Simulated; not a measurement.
# Ga2Ru3Ho, a composed functional: a self-consistent calculation at fixed positions

Program: an electronic-structure code (development build), plane waves with its own PAW datasets. The cell is a known structure type with other elements put in, then strained and with its atoms displaced. It was generated, and needn't be a real material.

## Input

Lengths are in Å, energies in eV and positions fractional. Keys for the starting density, mixing and convergence are left out.

```yaml
crystal:
  lattice:
    - [2.900984, 5.021449, -0.00102]
    - [-2.902595, 5.022379, -0.00088]
    - [-7.7e-05, -0.000605, 3.209274]
  atoms:
    - { symbol: Ga, position: [0.327063, 0.366145, 0.028153] }
    - { symbol: Ga, position: [0.689255, 0.691018, 0.03446] }
    - { symbol: Ru, position: [0.528795, 0.458649, 0.517318] }
    - { symbol: Ru, position: [0.463249, 0.016849, 0.465436] }
    - { symbol: Ru, position: [0.021689, 0.477017, 0.449975] }
    - { symbol: Ho, position: [0.999784, 0.015527, 0.953058] }
kpoints:
  mp_grid: { grid: [4, 4, 6], shift: [0.0, 0.0, 0.0] }
magnetization:
  spin_polarized: false
scf:
  occupations: { method: tetrahedron }
  lower_state_search: "off"
hamiltonian:
  pseudopotentials: { kind: paw }
  xc:
    exchange: { pbe: { weight: 1.0, kappa: 0.766, mu: 0.1104 } }
    correlation: lyp
basis:
  ecutwfc: 420
```

## Result

- Free energy: -36010.0648 eV per cell, -6001.6775 eV per atom (its zero depends on the PAW datasets)
- Valence electrons: 95
- k-points at the start of the run: 52
- Spin: not polarised

Electrons near each atom are the smooth valence density's integral over a sphere (radii in Å: Ga 1.40, Ru 1.40, Ho 1.40). The spheres may overlap, only waves up to 11 Å⁻¹ are summed, and the values aren't ionic charges.

| Atom | Electrons |
|---|---|
| Ga 1 | 13.95 |
| Ga 2 | 13.24 |
| Ru 3 | 15.53 |
| Ru 4 | 15.57 |
| Ru 5 | 15.82 |
| Ho 6 | 18.96 |

Long-wave Fourier components of the smooth valence density, as its integral over the cell times exp(-iG·r), in electrons:

| h k l | d, Å | Re | Im |
|---|---|---|---|
| 0 1 0 | 5.026 | -6.88 | -6.34 |
| 1 0 0 | 5.024 | -4.71 | -1.95 |
| 1 1 0 | 5.022 | -7.88 | 0.46 |
| 0 0 1 | 3.209 | 2.06 | -3.93 |
| 1 -1 0 | 2.902 | 21.3 | -0.87 |
| 1 2 0 | 2.900 | 20.3 | -11.6 |
| 2 1 0 | 2.900 | 20.2 | -0.80 |
| 0 1 -1 | 2.705 | 10.8 | -0.56 |
| 1 0 -1 | 2.705 | 14.2 | -1.41 |
| 1 1 -1 | 2.705 | 10.8 | -9.67 |
| 0 1 1 | 2.705 | 12.1 | 9.91 |
| 1 0 1 | 2.704 | 13.0 | 5.11 |
| 1 1 1 | 2.704 | 11.2 | 12.6 |
| 0 2 0 | 2.513 | 27.1 | 4.90 |

This state isn't known to be the ground state.
